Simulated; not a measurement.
# Rb2Nb2S6, PBEsol +U: a self-consistent calculation at fixed positions

Program: an electronic-structure code (development build), plane waves with its own PAW datasets. The cell is a known structure type with other elements put in, at an estimated volume. It was generated, and needn't be a real material.

## Input

Lengths are in Å, energies in eV and positions fractional. Keys for the starting density, mixing and convergence are left out.

```yaml
crystal:
  lattice:
    - [4.535492, 4.535492, 0.0]
    - [0.0, 4.535492, 4.882221]
    - [4.535492, 0.0, 4.882221]
  atoms:
    - { symbol: Rb, position: [0.0, 0.0, 0.0] }
    - { symbol: Rb, position: [0.5, 0.5, 0.5] }
    - { symbol: Nb, position: [0.23745, 0.26255, 0.26255] }
    - { symbol: Nb, position: [0.73745, 0.76255, 0.76255] }
    - { symbol: S, position: [0.02455, 0.47545, 0.47545] }
    - { symbol: S, position: [0.52455, 0.97545, 0.97545] }
    - { symbol: S, position: [0.0129, 0.9871, 0.4871] }
    - { symbol: S, position: [0.5129, 0.4871, 0.9871] }
    - { symbol: S, position: [0.0129, 0.4871, 0.9871] }
    - { symbol: S, position: [0.5129, 0.9871, 0.4871] }
kpoints:
  mp_grid: { grid: [4, 4, 4], shift: [0.0, 0.5, 0.5] }
magnetization:
  spin_polarized: true
scf:
  occupations: { method: gaussian, width: 0.0951 }
hamiltonian:
  pseudopotentials: { kind: paw }
  xc: pbesol
  hubbard:
    projectors: all-electron-ortho-atomic
    sites: [{ species: Nb, l: d, u: 2.89, j: 0.82 }]
    double_counting: amf
basis:
  ecutwfc: 420
```

## Result

- Free energy: -20742.3340 eV per cell, -2074.2334 eV per atom (its zero depends on the PAW datasets)
- Energy extrapolated to zero smearing: -20742.3335 eV per cell
- Valence electrons: 80
- k-points at the start of the run: 11
- Spin: collinear, with every site's spin moment under 0.01 μB

Electrons near each atom are the smooth valence density's integral over a sphere (radii in Å: Rb 1.40, Nb 1.40, S 1.32). The spheres may overlap, only waves up to 11 Å⁻¹ are summed, and the values aren't ionic charges.

| Atom | Electrons |
|---|---|
| Rb 1 | 7.52 |
| Rb 2 | 7.52 |
| Nb 3 | 12.11 |
| Nb 4 | 12.11 |
| S 5 | 5.63 |
| S 6 | 5.63 |
| S 7 | 5.61 |
| S 8 | 5.61 |
| S 9 | 5.61 |
| S 10 | 5.61 |

Long-wave Fourier components of the smooth valence density, as its integral over the cell times exp(-iG·r), in electrons:

| h k l | d, Å | Re | Im |
|---|---|---|---|
| 0 1 1 | 4.882 | -15.6 | 3.07 |
| 1 0 1 | 4.535 | -14.9 | 0.00 |
| 1 1 0 | 4.535 | -14.9 | 0.00 |
| 1 0 -1 | 3.323 | 18.3 | 4.42 |
| 1 1 2 | 3.323 | 18.3 | -4.42 |
| 1 2 1 | 3.323 | 18.3 | -4.42 |
| 1 -1 0 | 3.323 | 18.3 | 4.42 |
| 0 1 -1 | 3.207 | 17.5 | 0.00 |
| 2 1 1 | 3.207 | 17.5 | 0.00 |
| 0 0 2 | 2.680 | 7.84 | 4.72 |
| 0 2 0 | 2.680 | 7.84 | 4.72 |
| 2 0 0 | 2.680 | 7.84 | -4.72 |
| 2 2 2 | 2.680 | 7.84 | 4.72 |
| 0 2 2 | 2.441 | 24.8 | 0.95 |

This state isn't known to be the ground state.
